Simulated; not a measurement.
# Fe2AlB2, PBE: a self-consistent calculation at fixed positions

Program: an electronic-structure code (development build), plane waves with its own PAW datasets. The cell is disordered. It was generated, and needn't be a real material.

## Input

Lengths are in Å, energies in eV and positions fractional. Keys for the starting density, mixing and convergence are left out.

```yaml
crystal:
  lattice:
    - [3.168834, 0.15001, -0.24312]
    - [-0.459545, 3.626567, -0.211983]
    - [-0.104172, 0.223847, 3.973547]
  atoms:
    - { symbol: Fe, position: [0.067825, 0.241261, 0.33166] }
    - { symbol: Fe, position: [0.06674, 0.657534, 0.778057] }
    - { symbol: Al, position: [0.533094, 0.79932, 0.389504] }
    - { symbol: B, position: [0.575885, 0.435362, 0.028872] }
    - { symbol: B, position: [0.613271, 0.974676, 0.924128] }
kpoints:
  mp_grid: { grid: [6, 5, 5], shift: [0.0, 0.0, 0.0] }
magnetization:
  spin_polarized: false
scf:
  occupations: { method: fermi_dirac }
  lower_state_search: "off"
hamiltonian:
  pseudopotentials: { kind: paw }
  xc: pbe
basis:
  ecutwfc: 420
```

## Result

- Free energy: -9807.9125 eV per cell, -1961.5825 eV per atom (its zero depends on the PAW datasets)
- Energy extrapolated to zero smearing: -9807.8462 eV per cell
- Valence electrons: 41
- k-points at the start of the run: 76
- Spin: not polarised

Electrons near each atom are the smooth valence density's integral over a sphere (radii in Å: Fe 1.40, Al 1.40, B 1.15). The spheres may overlap, only waves up to 11 Å⁻¹ are summed, and the values aren't ionic charges.

| Atom | Electrons |
|---|---|
| Fe 1 | 16.35 |
| Fe 2 | 16.67 |
| Al 3 | 3.44 |
| B 4 | 3.35 |
| B 5 | 3.23 |

Long-wave Fourier components of the smooth valence density, as its integral over the cell times exp(-iG·r), in electrons:

| h k l | d, Å | Re | Im |
|---|---|---|---|
| 0 0 1 | 3.961 | -1.46 | 1.22 |
| 0 1 0 | 3.652 | -5.82 | -1.47 |
| 1 0 0 | 3.157 | 18.4 | -7.89 |
| 0 1 -1 | 2.693 | 16.7 | 11.9 |
| 0 1 1 | 2.677 | -19.5 | 0.67 |
| 1 0 -1 | 2.599 | -4.79 | 1.36 |
| 1 -1 0 | 2.481 | -3.84 | 3.64 |
| 1 0 1 | 2.357 | -3.82 | 3.08 |
| 1 1 0 | 2.305 | -4.82 | 0.88 |
| 1 -1 -1 | 2.177 | -14.8 | 6.62 |
| 1 1 -1 | 2.062 | 16.9 | 4.55 |
| 1 -1 1 | 2.036 | 7.67 | -15.2 |
| 0 0 2 | 1.981 | -11.4 | 10.1 |
| 1 1 1 | 1.929 | -13.2 | 6.09 |

This state isn't known to be the ground state.
